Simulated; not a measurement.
# Ge2LaCo, PBE: a self-consistent calculation at fixed positions

Program: an electronic-structure code (development build), plane waves with its own PAW datasets. The cell is a crystal's, with a point defect. It was generated, and needn't be a real material.

## Input

Lengths are in Å, energies in eV and positions fractional. Keys for the starting density, mixing and convergence are left out.

```yaml
crystal:
  lattice:
    - [0.001407, 4.257093, -0.017112]
    - [4.279758, 0.001407, -0.000227]
    - [2.14084, 2.148661, -4.953727]
  atoms:
    - { symbol: Ge, position: [0.778465, 0.766949, 0.457375] }
    - { symbol: La, position: [0.339188, 0.338987, 0.319346] }
    - { symbol: Ge, position: [0.58341, 0.099865, 0.807642] }
    - { symbol: Co, position: [0.00837, 0.014363, 0.992729] }
kpoints:
  mp_grid: { grid: [5, 5, 4], shift: [0.0, 0.0, 0.5] }
magnetization:
  spin_polarized: false
scf:
  occupations: { method: fermi_dirac }
  lower_state_search: "off"
hamiltonian:
  pseudopotentials: { kind: paw }
  xc: pbe
basis:
  ecutwfc: 420
```

## Result

- Free energy: -19967.2448 eV per cell, -4991.8112 eV per atom (its zero depends on the PAW datasets)
- Energy extrapolated to zero smearing: -19967.1737 eV per cell
- Valence electrons: 56
- k-points at the start of the run: 50
- Spin: not polarised

Electrons near each atom are the smooth valence density's integral over a sphere (radii in Å: Ge 1.40, La 1.40, Co 1.39). The spheres may overlap, only waves up to 11 Å⁻¹ are summed, and the values aren't ionic charges.

| Atom | Electrons |
|---|---|
| Ge 1 | 13.02 |
| La 2 | 8.24 |
| Ge 3 | 13.11 |
| Co 4 | 16.69 |

Long-wave Fourier components of the smooth valence density, as the integral over the cell of the density times exp(-iG·r), in electrons:

| h k l | d, Å | Re | Im |
|---|---|---|---|
| 0 0 1 | 4.945 | 4.72 | 2.15 |
| 0 1 1 | 3.928 | 22.0 | -0.62 |
| 0 1 0 | 3.928 | 21.2 | -1.68 |
| 1 0 1 | 3.921 | 3.49 | -13.2 |
| 1 0 0 | 3.899 | 3.54 | 10.7 |
| 1 1 1 | 3.019 | 16.6 | -1.90 |
| 1 -1 0 | 3.017 | 16.6 | -1.25 |
| 1 0 2 | 2.616 | 14.4 | 0.78 |
| 0 1 2 | 2.612 | 9.04 | 17.1 |
| 0 1 -1 | 2.611 | 9.01 | -18.7 |
| 1 0 -1 | 2.596 | 12.1 | -0.81 |
| 1 1 2 | 2.583 | -0.86 | -13.9 |
| 1 -1 1 | 2.582 | -0.63 | -12.0 |
| 1 1 0 | 2.570 | -1.89 | 11.5 |

This state isn't known to be the ground state. Spin polarisation was switched off, and a magnetic state may lie much lower.
